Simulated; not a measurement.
# RbIn4As3, r2SCAN: a self-consistent calculation at fixed positions

Program: an electronic-structure code (development build), plane waves with its own PAW datasets. The cell is a known structure type with other elements put in, then strained and with its atoms displaced. It was generated, and needn't be a real material.

## Input

Lengths are in Å, energies in eV and positions fractional. Keys for the starting density, mixing and convergence are left out.

```yaml
crystal:
  lattice:
    - [4.364355, 0.003665, 0.029192]
    - [-2.179004, 3.843376, 0.012296]
    - [-2.100786, 1.365356, 12.308216]
  atoms:
    - { symbol: Rb, position: [0.519458, 0.502277, 0.503277] }
    - { symbol: In, position: [0.108512, 0.91739, 0.262756] }
    - { symbol: In, position: [0.899429, 0.08628, 0.738803] }
    - { symbol: In, position: [0.343972, 0.724452, 0.905738] }
    - { symbol: In, position: [0.712248, 0.311018, 0.092101] }
    - { symbol: As, position: [0.237172, 0.774579, 0.698929] }
    - { symbol: As, position: [0.782523, 0.2632, 0.296112] }
    - { symbol: As, position: [0.978841, 0.975284, 0.008122] }
kpoints:
  mp_grid: { grid: [5, 5, 2], shift: [0.5, 0.5, 0.0] }
magnetization:
  spin_polarized: false
scf:
  occupations: { method: fermi_dirac, width: 0.0498 }
  lower_state_search: "off"
hamiltonian:
  pseudopotentials: { kind: paw }
  xc: r2scan
basis:
  ecutwfc: 500
```

## Result

- Free energy: -40318.4955 eV per cell, -5039.8119 eV per atom (its zero depends on the PAW datasets)
- Energy extrapolated to zero smearing: -40318.4827 eV per cell
- Valence electrons: 106
- k-points at the start of the run: 26
- Spin: not polarised

Electrons near each atom are the smooth valence density's integral over a sphere (radii in Å: Rb 1.40, In 1.40, As 1.40). The spheres may overlap, only waves up to 11 Å⁻¹ are summed, and the values aren't ionic charges.

| Atom | Electrons |
|---|---|
| Rb 1 | 7.49 |
| In 2 | 11.60 |
| In 3 | 11.60 |
| In 4 | 11.57 |
| In 5 | 11.60 |
| As 6 | 14.29 |
| As 7 | 14.33 |
| As 8 | 14.16 |

Long-wave Fourier components of the smooth valence density, as its integral over the cell times exp(-iG·r), in electrons:

| h k l | d, Å | Re | Im |
|---|---|---|---|
| 0 0 1 | 12.312 | 16.3 | -0.55 |
| 0 0 2 | 6.156 | -14.8 | -2.02 |
| 0 0 3 | 4.104 | 25.9 | -0.71 |
| 0 1 0 | 3.819 | 17.7 | 2.12 |
| 1 0 0 | 3.785 | 16.5 | 2.88 |
| 0 1 1 | 3.775 | -10.9 | 4.59 |
| 1 -1 -1 | 3.771 | 20.0 | 1.17 |
| 1 -1 0 | 3.719 | -13.1 | -1.28 |
| 1 0 -1 | 3.707 | -11.0 | 5.78 |
| 1 0 1 | 3.535 | 27.5 | -0.86 |
| 0 1 -1 | 3.532 | 32.2 | -1.05 |
| 1 -1 -2 | 3.503 | 32.3 | 0.72 |
| 0 1 2 | 3.430 | -14.2 | 1.77 |
| 1 -1 1 | 3.381 | -16.2 | 1.81 |

This state isn't known to be the ground state.
